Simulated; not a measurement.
# NiF6Pt, a composed functional: a self-consistent calculation at fixed positions

Program: an electronic-structure code (development build), plane waves with its own PAW datasets. The cell is strained, with displaced atoms. It was generated, and needn't be a real material.

## Input

Lengths are in Å, energies in eV and positions fractional. Keys for the starting density, mixing and convergence are left out.

```yaml
crystal:
  lattice:
    - [4.9567, 0.021844, 0.037527]
    - [-2.459433, 4.169942, -0.039036]
    - [-2.437334, 1.361047, 4.536081]
  atoms:
    - { symbol: Ni, position: [0.483419, 0.522823, 0.502294] }
    - { symbol: F, position: [0.248181, 0.144611, 0.762363] }
    - { symbol: F, position: [0.864143, 0.359562, 0.775642] }
    - { symbol: F, position: [0.628834, 0.732649, 0.758644] }
    - { symbol: F, position: [0.772286, 0.889952, 0.24472] }
    - { symbol: F, position: [0.092997, 0.589329, 0.257862] }
    - { symbol: F, position: [0.359666, 0.199053, 0.249737] }
    - { symbol: Pt, position: [0.04456, 0.032598, 0.996849] }
kpoints:
  mp_grid: { grid: [3, 3, 2], shift: [0, 0, 0] }
magnetization:
  spin_polarized: false
scf:
  occupations: { method: fermi_dirac }
hamiltonian:
  pseudopotentials: { kind: paw }
  xc:
    exchange: pbe
    correlation: pbe
    exx: [{ coeff: 0.311, omega: 0.851 }, { coeff: 0.065 }]
basis:
  ecutwfc: 420
```

## Result

The hybrid ran on the mesh above. Its free energy and density were then corrected to a 5×5×4 mesh, by adding the change that a PBE run showed between the two meshes.

- Free energy: -23201.1886 eV per cell, -2900.1486 eV per atom (its zero depends on the PAW datasets)
- Valence electrons: 78
- k-points at the start of the run: 10
- Spin: not polarised

Electrons near each atom are the smooth valence density's integral over a sphere (radii in Å: Ni 1.38, F 0.96, Pt 1.40). The spheres may overlap, only waves up to 11 Å⁻¹ are summed, and the values aren't ionic charges.

| Atom | Electrons |
|---|---|
| Ni 1 | 18.18 |
| F 2 | 7.02 |
| F 3 | 6.79 |
| F 4 | 6.81 |
| F 5 | 6.78 |
| F 6 | 6.76 |
| F 7 | 7.03 |
| Pt 8 | 18.85 |

Long-wave Fourier components of the smooth valence density, as its integral over the cell times exp(-iG·r), in electrons:

| h k l | d, Å | Re | Im |
|---|---|---|---|
| 0 0 1 | 4.561 | 0.13 | 0.37 |
| 1 0 0 | 4.095 | -0.32 | -4.16 |
| 1 -1 -1 | 4.035 | -0.34 | -7.06 |
| 0 1 0 | 4.009 | -1.46 | -2.51 |
| 1 -1 0 | 3.638 | 31.2 | 1.97 |
| 1 0 -1 | 3.615 | 30.7 | 1.20 |
| 0 1 1 | 3.552 | 30.7 | -7.48 |
| 1 0 1 | 2.683 | 18.0 | -2.48 |
| 0 1 -1 | 2.660 | 17.7 | -2.62 |
| 1 -1 -2 | 2.641 | 16.6 | 4.32 |
| 2 -1 -1 | 2.478 | 4.48 | -0.27 |
| 1 1 0 | 2.439 | 4.64 | -5.69 |
| 1 -2 -1 | 2.420 | 10.1 | 8.45 |
| 1 -1 1 | 2.319 | -3.98 | -1.61 |

This state isn't known to be the ground state.
